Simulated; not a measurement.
# Au16Pb8P16, r2SCAN: a self-consistent calculation at fixed positions

Program: an electronic-structure code (development build), plane waves with its own PAW datasets. The cell is a slab in vacuum. It was generated, and needn't be a real material.

## Input

Lengths are in Å, energies in eV and positions fractional. Keys for the starting density, mixing and convergence are left out.

```yaml
crystal:
  lattice:
    - [11.176337, 0.0, 0.0]
    - [0.022121, 3.276054, 0.0]
    - [0.0, 0.0, 32.985831]
  atoms:
    - { symbol: Au, position: [0.748887, 0.676517, 0.131673] }
    - { symbol: Au, position: [0.754402, 0.147089, 0.302473] }
    - { symbol: Au, position: [0.766079, 0.731804, 0.480355] }
    - { symbol: Au, position: [0.750215, 0.159633, 0.649694] }
    - { symbol: Au, position: [0.244678, 0.118926, 0.11228] }
    - { symbol: Au, position: [0.250281, 0.687752, 0.285643] }
    - { symbol: Au, position: [0.23592, 0.128989, 0.454867] }
    - { symbol: Au, position: [0.254846, 0.731731, 0.632667] }
    - { symbol: Au, position: [0.011773, 0.105298, 0.044133] }
    - { symbol: Au, position: [0.005482, 0.595486, 0.210391] }
    - { symbol: Au, position: [0.993031, 0.207532, 0.378107] }
    - { symbol: Au, position: [1.9e-05, 0.641122, 0.55775] }
    - { symbol: Au, position: [0.501337, 0.098072, 0.040335] }
    - { symbol: Au, position: [0.500136, 0.591029, 0.201643] }
    - { symbol: Au, position: [0.489067, 0.164428, 0.377372] }
    - { symbol: Au, position: [0.482881, 0.654758, 0.559988] }
    - { symbol: Pb, position: [0.748899, 0.615845, 0.043092] }
    - { symbol: Pb, position: [0.760847, 0.115961, 0.218588] }
    - { symbol: Pb, position: [0.752516, 0.660091, 0.39466] }
    - { symbol: Pb, position: [0.749126, 0.078778, 0.558203] }
    - { symbol: Pb, position: [0.268602, 0.627024, 0.037797] }
    - { symbol: Pb, position: [0.232869, 0.106683, 0.20434] }
    - { symbol: Pb, position: [0.243502, 0.578506, 0.377069] }
    - { symbol: Pb, position: [0.253544, 0.163776, 0.548228] }
    - { symbol: P, position: [0.943162, 0.656042, 0.149263] }
    - { symbol: P, position: [0.962374, 0.070305, 0.306716] }
    - { symbol: P, position: [0.964172, 0.706098, 0.477858] }
    - { symbol: P, position: [0.955953, 0.164264, 0.659002] }
    - { symbol: P, position: [0.456437, 0.103373, 0.110761] }
    - { symbol: P, position: [0.460232, 0.596104, 0.279924] }
    - { symbol: P, position: [0.449649, 0.153115, 0.455572] }
    - { symbol: P, position: [0.457432, 0.719632, 0.622575] }
    - { symbol: P, position: [0.0345, 0.11957, 0.109698] }
    - { symbol: P, position: [0.018062, 0.601567, 0.280408] }
    - { symbol: P, position: [0.034995, 0.158279, 0.450287] }
    - { symbol: P, position: [0.06127, 0.704459, 0.623687] }
    - { symbol: P, position: [0.557881, 0.596735, 0.136277] }
    - { symbol: P, position: [0.547766, 0.147461, 0.317292] }
    - { symbol: P, position: [0.528723, 0.688255, 0.486548] }
    - { symbol: P, position: [0.534422, 0.120453, 0.657398] }
kpoints:
  mp_grid: { grid: [2, 6, 1], shift: [0.5, 0.5, 0.0] }
magnetization:
  spin_polarized: false
scf:
  occupations: { method: fermi_dirac, width: 0.0256 }
  lower_state_search: "off"
hamiltonian:
  pseudopotentials: { kind: paw }
  xc: r2scan
basis:
  ecutwfc: 500
```

## Result

- Free energy: -318124.4341 eV per cell, -7953.1109 eV per atom (its zero depends on the PAW datasets)
- Energy extrapolated to zero smearing: -318124.4161 eV per cell
- Valence electrons: 496
- k-points at the start of the run: 6
- Spin: not polarised

Electrons near each atom are the smooth valence density's integral over a sphere (radii in Å: Au 1.40, Pb 1.40, P 1.39). The spheres may overlap, only waves up to 11 Å⁻¹ are summed, and the values aren't ionic charges.

| Atom | Electrons |
|---|---|
| Au 1 | 18.21 |
| Au 2 | 18.03 |
| Au 3 | 18.03 |
| Au 4 | 17.92 |
| Au 5 | 18.01 |
| Au 6 | 17.88 |
| Au 7 | 18.07 |
| Au 8 | 18.13 |
| Au 9 | 17.90 |
| Au 10 | 18.23 |
| Au 11 | 17.93 |
| Au 12 | 17.91 |
| Au 13 | 17.83 |
| Au 14 | 17.93 |
| Au 15 | 18.09 |
| Au 16 | 18.17 |
| Pb 17 | 11.90 |
| Pb 18 | 11.98 |
| Pb 19 | 11.95 |
| Pb 20 | 11.96 |
| Pb 21 | 11.96 |
| Pb 22 | 11.96 |
| Pb 23 | 11.98 |
| Pb 24 | 11.94 |
| P 25 | 5.28 |
| P 26 | 5.57 |
| P 27 | 5.42 |
| P 28 | 4.59 |
| P 29 | 5.05 |
| P 30 | 4.75 |
| P 31 | 5.02 |
| P 32 | 5.66 |
| P 33 | 5.04 |
| P 34 | 5.52 |
| P 35 | 5.46 |
| P 36 | 5.10 |
| P 37 | 5.47 |
| P 38 | 5.35 |
| P 39 | 4.95 |
| P 40 | 4.86 |

Long-wave Fourier components of the smooth valence density, as its integral over the cell times exp(-iG·r), in electrons:

| h k l | d, Å | Re | Im |
|---|---|---|---|
| 0 0 1 | 32.986 | -96.8 | -165 |
| 0 0 2 | 16.493 | 47.7 | -101 |
| 1 0 0 | 11.176 | 5.13 | -3.55 |
| 0 0 3 | 10.995 | 16.0 | -3.03 |
| 1 0 1 | 10.585 | -8.43 | -8.55 |
| 1 0 -1 | 10.585 | -1.91 | 3.75 |
| 1 0 2 | 9.252 | -3.08 | -3.48 |
| 1 0 -2 | 9.252 | -3.08 | -12.1 |
| 0 0 4 | 8.246 | -30.0 | -42.6 |
| 1 0 3 | 7.838 | -5.82 | -2.60 |
| 1 0 -3 | 7.838 | -4.03 | -3.84 |
| 1 0 4 | 6.636 | -3.23 | 8.58 |
| 1 0 -4 | 6.636 | 14.5 | -0.87 |
| 0 0 5 | 6.597 | 37.3 | -42.8 |

This state isn't known to be the ground state.
